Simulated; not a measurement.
# Si4Nb2, r2SCAN with spin-orbit coupling: a self-consistent calculation at fixed positions

Program: an electronic-structure code (development build), plane waves with its own PAW datasets. The cell is a known structure type with other elements put in, at an estimated volume. It was generated, and needn't be a real material.

## Input

Lengths are in Å, energies in eV and positions fractional. Keys for the starting density, mixing and convergence are left out.

```yaml
crystal:
  lattice:
    - [3.614152, 0.0, 3.889347]
    - [-1.807076, 3.12995, 0.0]
    - [3.614152, 0.0, -3.889347]
  atoms:
    - { symbol: Si, position: [0.41665, 0.6667, 0.91665] }
    - { symbol: Si, position: [0.91665, 0.6667, 0.41665] }
    - { symbol: Si, position: [0.0833, 0.3333, 0.5833] }
    - { symbol: Si, position: [0.5833, 0.3333, 0.0833] }
    - { symbol: Nb, position: [0.0, 0.0, 0.0], spin: 1, spin_axis: [0.68072, 0.0, 0.73255] }
    - { symbol: Nb, position: [0.5, 0.0, 0.5], spin: 1, spin_axis: [0.68072, 0.0, 0.73255] }
kpoints:
  mp_grid: { grid: [4, 6, 4], shift: [0.0, 0.0, 0.0] }
magnetization:
  noncollinear: true
  spin_orbit: true
scf:
  occupations: { method: methfessel_paxton, width: 0.0117 }
hamiltonian:
  pseudopotentials: { kind: paw_fr }
  xc: r2scan
basis:
  ecutwfc: 500
```

## Result

- Free energy: -11668.3357 eV per cell, -1944.7226 eV per atom (its zero depends on the PAW datasets)
- Energy extrapolated to zero smearing: -11668.3357 eV per cell
- Valence electrons: 42
- k-points at the start of the run: 96
- Spin: spinor wavefunctions, with every site's spin moment under 0.01 μB

Electrons near each atom are the smooth valence density's integral over a sphere (radii in Å: Si 1.40, Nb 1.40). The spheres may overlap, only waves up to 11 Å⁻¹ are summed, and the values aren't ionic charges.

| Atom | Electrons |
|---|---|
| Si 1 | 4.41 |
| Si 2 | 4.41 |
| Si 3 | 4.41 |
| Si 4 | 4.41 |
| Nb 5 | 11.29 |
| Nb 6 | 11.29 |

Long-wave Fourier components of the smooth valence density, as its integral over the cell times exp(-iG·r), in electrons:

| h k l | d, Å | Re | Im |
|---|---|---|---|
| 1 0 -1 | 3.889 | 9.44 | 0.00 |
| 0 1 0 | 3.130 | 11.7 | 0.00 |
| 1 0 1 | 3.130 | 11.7 | 0.00 |
| 1 -1 1 | 3.130 | 11.7 | 0.00 |
| 1 1 -1 | 2.438 | 11.3 | 0.00 |
| 1 -1 -1 | 2.438 | 11.3 | 0.00 |
| 0 0 2 | 2.438 | 11.3 | 0.00 |
| 0 1 -2 | 2.438 | 11.3 | 0.00 |
| 2 0 0 | 2.438 | 11.3 | 0.00 |
| 2 -1 0 | 2.438 | 11.3 | 0.00 |
| 2 0 -2 | 1.945 | 7.01 | 0.00 |
| 1 -2 1 | 1.807 | 5.37 | 0.00 |
| 1 1 1 | 1.807 | 5.37 | 0.00 |
| 2 -1 2 | 1.807 | 5.38 | 0.00 |

This state isn't known to be the ground state.
